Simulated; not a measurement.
# ZnZr, r2SCAN: a self-consistent calculation at fixed positions

Program: an electronic-structure code (development build), plane waves with its own PAW datasets. The cell is a known structure type with other elements put in, then strained and with its atoms displaced. It was generated, and needn't be a real material.

## Input

Lengths are in Å, energies in eV and positions fractional. Keys for the starting density, mixing and convergence are left out.

```yaml
crystal:
  lattice:
    - [3.258032, -0.049172, -0.078757]
    - [-0.049172, 3.314523, 0.009728]
    - [-0.078757, 0.009728, 3.228184]
  atoms:
    - { symbol: Zn, position: [0.513318, 0.51189, 0.503008] }
    - { symbol: Zr, position: [0.013115, 0.033982, 0.004348] }
kpoints:
  mp_grid: { grid: [6, 5, 6], shift: [0.0, 0.5, 0.0] }
magnetization:
  spin_polarized: false
scf:
  occupations: { method: gaussian, width: 0.0156 }
  lower_state_search: "off"
hamiltonian:
  pseudopotentials: { kind: paw }
  xc: r2scan
basis:
  ecutwfc: 500
```

## Result

- Free energy: -7521.2630 eV per cell, -3760.6315 eV per atom (its zero depends on the PAW datasets)
- Energy extrapolated to zero smearing: -7521.2630 eV per cell
- Valence electrons: 24
- k-points at the start of the run: 92
- Spin: not polarised

Electrons near each atom are the smooth valence density's integral over a sphere (radii in Å: Zn 1.40, Zr 1.40). The spheres may overlap, only waves up to 11 Å⁻¹ are summed, and the values aren't ionic charges.

| Atom | Electrons |
|---|---|
| Zn 1 | 11.57 |
| Zr 2 | 10.06 |

Long-wave Fourier components of the smooth valence density, as its integral over the cell times exp(-iG·r), in electrons:

| h k l | d, Å | Re | Im |
|---|---|---|---|
| 0 1 0 | 3.313 | -2.48 | -0.75 |
| 1 0 0 | 3.254 | -2.39 | 0.21 |
| 0 0 1 | 3.225 | -2.42 | -0.01 |
| 1 -1 0 | 2.357 | 11.4 | 0.48 |
| 1 0 -1 | 2.348 | 11.3 | -0.69 |
| 0 1 1 | 2.317 | 11.0 | -1.63 |
| 0 1 -1 | 2.306 | 11.1 | -1.14 |
| 1 1 0 | 2.288 | 10.8 | -2.27 |
| 1 0 1 | 2.237 | 10.7 | -1.13 |
| 1 -1 -1 | 1.939 | -3.22 | 0.40 |
| 1 1 -1 | 1.894 | -3.23 | 0.09 |
| 1 -1 1 | 1.869 | -3.21 | 0.45 |
| 1 1 1 | 1.840 | -3.24 | 0.19 |
| 0 2 0 | 1.657 | 7.23 | -1.68 |

This state isn't known to be the ground state.
